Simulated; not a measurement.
# Hg2Cr2Cl12, r2SCAN: a self-consistent calculation at fixed positions

Program: an electronic-structure code (development build), plane waves with its own PAW datasets. The cell is a slab in vacuum. It was generated, and needn't be a real material.

## Input

Lengths are in Å, energies in eV and positions fractional. Keys for the starting density, mixing and convergence are left out.

```yaml
crystal:
  lattice:
    - [6.639966, 0.0, 0.0]
    - [3.1978, -5.624016, 0.0]
    - [0.0, 0.0, 27.6160324]
  atoms:
    - { symbol: Hg, position: [0.276022, 0.289086, 0.42412078] }
    - { symbol: Hg, position: [0.084684, 0.936791, 0.63929327] }
    - { symbol: Cr, position: [0.970761, 0.966808, 0.30779222] }
    - { symbol: Cr, position: [0.667194, 0.682061, 0.5239396] }
    - { symbol: Cl, position: [0.359155, 0.929882, 0.47999244] }
    - { symbol: Cl, position: [0.04039, 0.678239, 0.69220778] }
    - { symbol: Cl, position: [0.939148, 0.628378, 0.47910514] }
    - { symbol: Cl, position: [0.630012, 0.343333, 0.68502711] }
    - { symbol: Cl, position: [0.654717, 0.368143, 0.47827826] }
    - { symbol: Cl, position: [0.356849, 0.014367, 0.68402805] }
    - { symbol: Cl, position: [0.264372, 0.663502, 0.35142298] }
    - { symbol: Cl, position: [0.941662, 0.363613, 0.56590376] }
    - { symbol: Cl, position: [0.6707, 0.965697, 0.35611621] }
    - { symbol: Cl, position: [0.368919, 0.677023, 0.5773442] }
    - { symbol: Cl, position: [0.948125, 0.259378, 0.35556797] }
    - { symbol: Cl, position: [0.670805, 0.912566, 0.57008802] }
kpoints:
  mp_grid: { grid: [3, 3, 1], shift: [0.0, 0.5, 0.0] }
magnetization:
  spin_polarized: false
scf:
  occupations: { method: fermi_dirac, width: 0.0406 }
  lower_state_search: "off"
hamiltonian:
  pseudopotentials: { kind: paw }
  xc: r2scan
efield:
  axis: 3
  dipole_correction: true
basis:
  ecutwfc: 500
```

## Result

- Free energy: -47426.7936 eV per cell, -2964.1746 eV per atom (its zero depends on the PAW datasets)
- Energy extrapolated to zero smearing: -47426.7204 eV per cell
- Valence electrons: 152
- k-points at the start of the run: 5
- Spin: not polarised

Electrons near each atom are the smooth valence density's integral over a sphere (radii in Å: Hg 1.40, Cr 1.40, Cl 1.28). The spheres may overlap, only waves up to 11 Å⁻¹ are summed, and the values aren't ionic charges.

| Atom | Electrons |
|---|---|
| Hg 1 | 18.31 |
| Hg 2 | 18.50 |
| Cr 3 | 12.99 |
| Cr 4 | 14.12 |
| Cl 5 | 6.21 |
| Cl 6 | 6.09 |
| Cl 7 | 6.30 |
| Cl 8 | 5.92 |
| Cl 9 | 6.16 |
| Cl 10 | 6.05 |
| Cl 11 | 6.16 |
| Cl 12 | 6.17 |
| Cl 13 | 6.14 |
| Cl 14 | 6.20 |
| Cl 15 | 6.17 |
| Cl 16 | 6.29 |

Long-wave Fourier components of the smooth valence density, as its integral over the cell times exp(-iG·r), in electrons:

| h k l | d, Å | Re | Im |
|---|---|---|---|
| 0 0 1 | 27.616 | -109 | 4.30 |
| 0 0 2 | 13.808 | 23.5 | -3.40 |
| 0 0 3 | 9.205 | 27.3 | -1.21 |
| 0 0 4 | 6.904 | -15.2 | 4.08 |
| 1 0 0 | 5.772 | 15.1 | -8.16 |
| 1 1 0 | 5.663 | 6.64 | -5.26 |
| 1 0 1 | 5.650 | -1.71 | 0.74 |
| 1 0 -1 | 5.650 | -4.20 | 7.41 |
| 0 1 0 | 5.624 | 16.4 | 9.80 |
| 1 1 1 | 5.548 | 16.8 | 16.4 |
| 1 1 -1 | 5.548 | -4.25 | 3.14 |
| 0 0 5 | 5.523 | -19.0 | -3.14 |
| 0 1 1 | 5.511 | -16.4 | -6.45 |
| 0 1 -1 | 5.511 | 9.87 | -6.79 |

This state isn't known to be the ground state.
